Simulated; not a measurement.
# Zn2Cr4Te7, r2SCAN: a self-consistent calculation at fixed positions

Program: an electronic-structure code (development build), plane waves with its own PAW datasets. The cell is a crystal's, with a point defect. It was generated, and needn't be a real material.

## Input

Lengths are in Å, energies in eV and positions fractional. Keys for the starting density, mixing and convergence are left out.

```yaml
crystal:
  lattice:
    - [0.010803, 5.587442, 5.568385]
    - [5.638613, 0.006286, 5.572901]
    - [5.626617, 5.579962, 0.018283]
  atoms:
    - { symbol: Zn, position: [0.968868, 0.015898, 0.994077] }
    - { symbol: Zn, position: [0.272843, 0.266735, 0.245314] }
    - { symbol: Cr, position: [0.575757, 0.667072, 0.664711] }
    - { symbol: Cr, position: [0.113198, 0.651014, 0.61292] }
    - { symbol: Cr, position: [0.609939, 0.613347, 0.123802] }
    - { symbol: Cr, position: [0.635322, 0.1389, 0.597509] }
    - { symbol: Te, position: [0.384443, 0.380742, 0.395725] }
    - { symbol: Te, position: [0.422332, 0.852658, 0.848854] }
    - { symbol: Te, position: [0.859377, 0.414852, 0.848064] }
    - { symbol: Te, position: [0.853694, 0.401965, 0.394063] }
    - { symbol: Te, position: [0.873118, 0.853231, 0.867621] }
    - { symbol: Te, position: [0.41887, 0.833971, 0.369339] }
    - { symbol: Te, position: [0.876075, 0.903549, 0.391743] }
kpoints:
  mp_grid: { grid: [3, 3, 3], shift: [0.0, 0.0, 0.5] }
magnetization:
  spin_polarized: false
scf:
  occupations: { method: fermi_dirac, width: 0.0106 }
  lower_state_search: "off"
hamiltonian:
  pseudopotentials: { kind: paw }
  xc: r2scan
basis:
  ecutwfc: 500
```

## Result

- Free energy: -69138.4064 eV per cell, -5318.3390 eV per atom (its zero depends on the PAW datasets)
- Energy extrapolated to zero smearing: -69138.4024 eV per cell
- Valence electrons: 192
- k-points at the start of the run: 14
- Spin: not polarised

Electrons near each atom are the smooth valence density's integral over a sphere (radii in Å: Zn 1.40, Cr 1.40, Te 1.40). The spheres may overlap, only waves up to 11 Å⁻¹ are summed, and the values aren't ionic charges.

| Atom | Electrons |
|---|---|
| Zn 1 | 11.30 |
| Zn 2 | 11.15 |
| Cr 3 | 13.69 |
| Cr 4 | 13.22 |
| Cr 5 | 13.33 |
| Cr 6 | 13.28 |
| Te 7 | 14.33 |
| Te 8 | 14.53 |
| Te 9 | 14.24 |
| Te 10 | 14.13 |
| Te 11 | 14.23 |
| Te 12 | 14.19 |
| Te 13 | 14.24 |

Long-wave Fourier components of the smooth valence density, as its integral over the cell times exp(-iG·r), in electrons:

| h k l | d, Å | Re | Im |
|---|---|---|---|
| 1 1 1 | 6.468 | 2.81 | -24.2 |
| 0 1 0 | 6.458 | -3.68 | 25.6 |
| 1 0 0 | 6.451 | -8.52 | 25.6 |
| 0 0 1 | 6.440 | -23.1 | 3.90 |
| 0 1 1 | 5.627 | -10.5 | 14.8 |
| 1 0 1 | 5.580 | -2.94 | 16.1 |
| 1 1 0 | 5.561 | 2.76 | -10.0 |
| 1 2 1 | 3.964 | 7.44 | -4.65 |
| 1 -1 0 | 3.963 | 9.24 | 9.38 |
| 1 1 2 | 3.962 | 32.4 | 12.8 |
| 1 0 -1 | 3.947 | 29.4 | -0.74 |
| 2 1 1 | 3.944 | 6.23 | -0.25 |
| 0 1 -1 | 3.934 | 31.7 | 0.93 |
| 1 2 2 | 3.392 | 4.38 | -21.2 |

This state isn't known to be the ground state.
